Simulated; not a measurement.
# Sr2P3FZn2, revPBE: a self-consistent calculation at fixed positions

Program: an electronic-structure code (development build), plane waves with its own PAW datasets. The cell is a crystal's, with a point defect. It was generated, and needn't be a real material.

## Input

Lengths are in Å, energies in eV and positions fractional. Keys for the starting density, mixing and convergence are left out.

```yaml
crystal:
  lattice:
    - [4.192572, 0.055609, -0.035479]
    - [0.055609, 4.177932, -0.020226]
    - [-0.079303, -0.045209, 9.269143]
  atoms:
    - { symbol: Sr, position: [0.235026, 0.245911, 0.34423] }
    - { symbol: Sr, position: [0.745161, 0.75239, 0.657747] }
    - { symbol: P, position: [0.240693, 0.745694, 0.497515] }
    - { symbol: F, position: [0.754124, 0.246996, 0.499077] }
    - { symbol: Zn, position: [0.244668, 0.728933, 0.999994] }
    - { symbol: Zn, position: [0.759271, 0.247846, 0.001202] }
    - { symbol: P, position: [0.758084, 0.755378, 0.159597] }
    - { symbol: P, position: [0.258381, 0.252493, 0.827472] }
kpoints:
  mp_grid: { grid: [4, 4, 2], shift: [0.5, 0.5, 0.5] }
magnetization:
  spin_polarized: false
scf:
  occupations: { method: fermi_dirac }
  lower_state_search: "off"
hamiltonian:
  pseudopotentials: { kind: paw }
  xc: revpbe
basis:
  ecutwfc: 420
```

## Result

- Free energy: -16830.0826 eV per cell, -2103.7603 eV per atom (its zero depends on the PAW datasets)
- Energy extrapolated to zero smearing: -16829.9747 eV per cell
- Valence electrons: 66
- k-points at the start of the run: 16
- Spin: not polarised

Electrons near each atom are the smooth valence density's integral over a sphere (radii in Å: Sr 1.40, P 1.39, F 0.96, Zn 1.40). The spheres may overlap, only waves up to 11 Å⁻¹ are summed, and the values aren't ionic charges.

| Atom | Electrons |
|---|---|
| Sr 1 | 8.25 |
| Sr 2 | 8.22 |
| P 3 | 4.66 |
| F 4 | 6.69 |
| Zn 5 | 11.17 |
| Zn 6 | 11.16 |
| P 7 | 4.42 |
| P 8 | 4.36 |

Long-wave Fourier components of the smooth valence density, as its integral over the cell times exp(-iG·r), in electrons:

| h k l | d, Å | Re | Im |
|---|---|---|---|
| 0 0 1 | 9.268 | 6.01 | 0.06 |
| 0 0 2 | 4.634 | 21.4 | -0.15 |
| 1 0 0 | 4.191 | 1.65 | 3.07 |
| 0 1 0 | 4.177 | -0.80 | -3.11 |
| 1 0 -1 | 3.843 | 5.43 | -2.12 |
| 0 1 -1 | 3.821 | 3.94 | 3.57 |
| 1 0 1 | 3.795 | -4.72 | -3.90 |
| 0 1 1 | 3.795 | -6.45 | 3.24 |
| 1 0 -2 | 3.135 | -11.6 | 3.43 |
| 0 1 -2 | 3.117 | -13.3 | -3.52 |
| 0 0 3 | 3.089 | 15.3 | -1.04 |
| 0 1 2 | 3.088 | 11.0 | -3.63 |
| 1 0 2 | 3.083 | 13.2 | 4.18 |
| 1 1 0 | 2.998 | 11.2 | 0.79 |

This state isn't known to be the ground state.
